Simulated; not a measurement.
# Cu2Al2O4, r2SCAN +U: a self-consistent calculation at fixed positions

Program: an electronic-structure code (development build), plane waves with its own PAW datasets. The cell is strained, with displaced atoms. It was generated, and needn't be a real material.

## Input

Lengths are in Å, energies in eV and positions fractional. Keys for the starting density, mixing and convergence are left out.

```yaml
crystal:
  lattice:
    - [2.877613, -0.006978, 0.020657]
    - [-1.44485, 2.507078, 0.024789]
    - [0.082603, 0.162153, 11.441828]
  atoms:
    - { symbol: Cu, position: [0.324673, 0.667925, 0.255236] }
    - { symbol: Cu, position: [0.672015, 0.340027, 0.755228] }
    - { symbol: Al, position: [0.002248, 0.987334, 0.996914] }
    - { symbol: Al, position: [0.010379, 0.012946, 0.487304] }
    - { symbol: O, position: [0.334636, 0.707342, 0.075204] }
    - { symbol: O, position: [0.696867, 0.369469, 0.586217] }
    - { symbol: O, position: [0.312001, 0.669622, 0.402882] }
    - { symbol: O, position: [0.689664, 0.29976, 0.918964] }
kpoints:
  mp_grid: { grid: [7, 7, 2], shift: [0.5, 0.5, 0.0] }
magnetization:
  spin_polarized: true
scf:
  occupations: { method: fermi_dirac }
hamiltonian:
  pseudopotentials: { kind: paw }
  xc: r2scan
  hubbard:
    projectors: all-electron-ortho-atomic
    sites: [{ species: Cu, l: d, u_eff: 1.91 }]
basis:
  ecutwfc: 500
```

## Result

- Free energy: -16623.7476 eV per cell, -2077.9685 eV per atom (its zero depends on the PAW datasets)
- Energy extrapolated to zero smearing: -16623.7476 eV per cell
- Valence electrons: 68
- k-points at the start of the run: 50
- Spin: collinear, with every site's spin moment under 0.01 μB

Electrons near each atom are the smooth valence density's integral over a sphere (radii in Å: Cu 1.40, Al 1.40, O 0.95). The spheres may overlap, only waves up to 11 Å⁻¹ are summed, and the values aren't ionic charges.

| Atom | Electrons |
|---|---|
| Cu 1 | 19.15 |
| Cu 2 | 18.75 |
| Al 3 | 4.20 |
| Al 4 | 3.37 |
| O 5 | 5.89 |
| O 6 | 5.79 |
| O 7 | 5.99 |
| O 8 | 5.93 |

Long-wave Fourier components of the smooth valence density, as the integral over the cell of the density times exp(-iG·r), in electrons:

| h k l | d, Å | Re | Im |
|---|---|---|---|
| 0 0 1 | 11.438 | 0.55 | -0.28 |
| 0 0 2 | 5.719 | -20.5 | 3.10 |
| 0 0 3 | 3.812 | 2.63 | 0.10 |
| 0 0 4 | 2.859 | 19.9 | -4.75 |
| 0 1 0 | 2.503 | -20.3 | 0.98 |
| 1 -1 0 | 2.500 | -23.8 | -0.59 |
| 1 0 0 | 2.489 | -18.2 | 0.19 |
| 0 1 1 | 2.459 | 31.3 | -1.96 |
| 1 0 1 | 2.446 | -31.1 | 0.91 |
| 1 -1 -1 | 2.443 | -29.7 | -1.01 |
| 1 -1 1 | 2.442 | 26.7 | 1.03 |
| 0 1 -1 | 2.431 | -27.3 | -0.03 |
| 1 0 -1 | 2.419 | 29.5 | 0.63 |
| 0 1 2 | 2.317 | 10.6 | -0.73 |

This state isn't known to be the ground state.
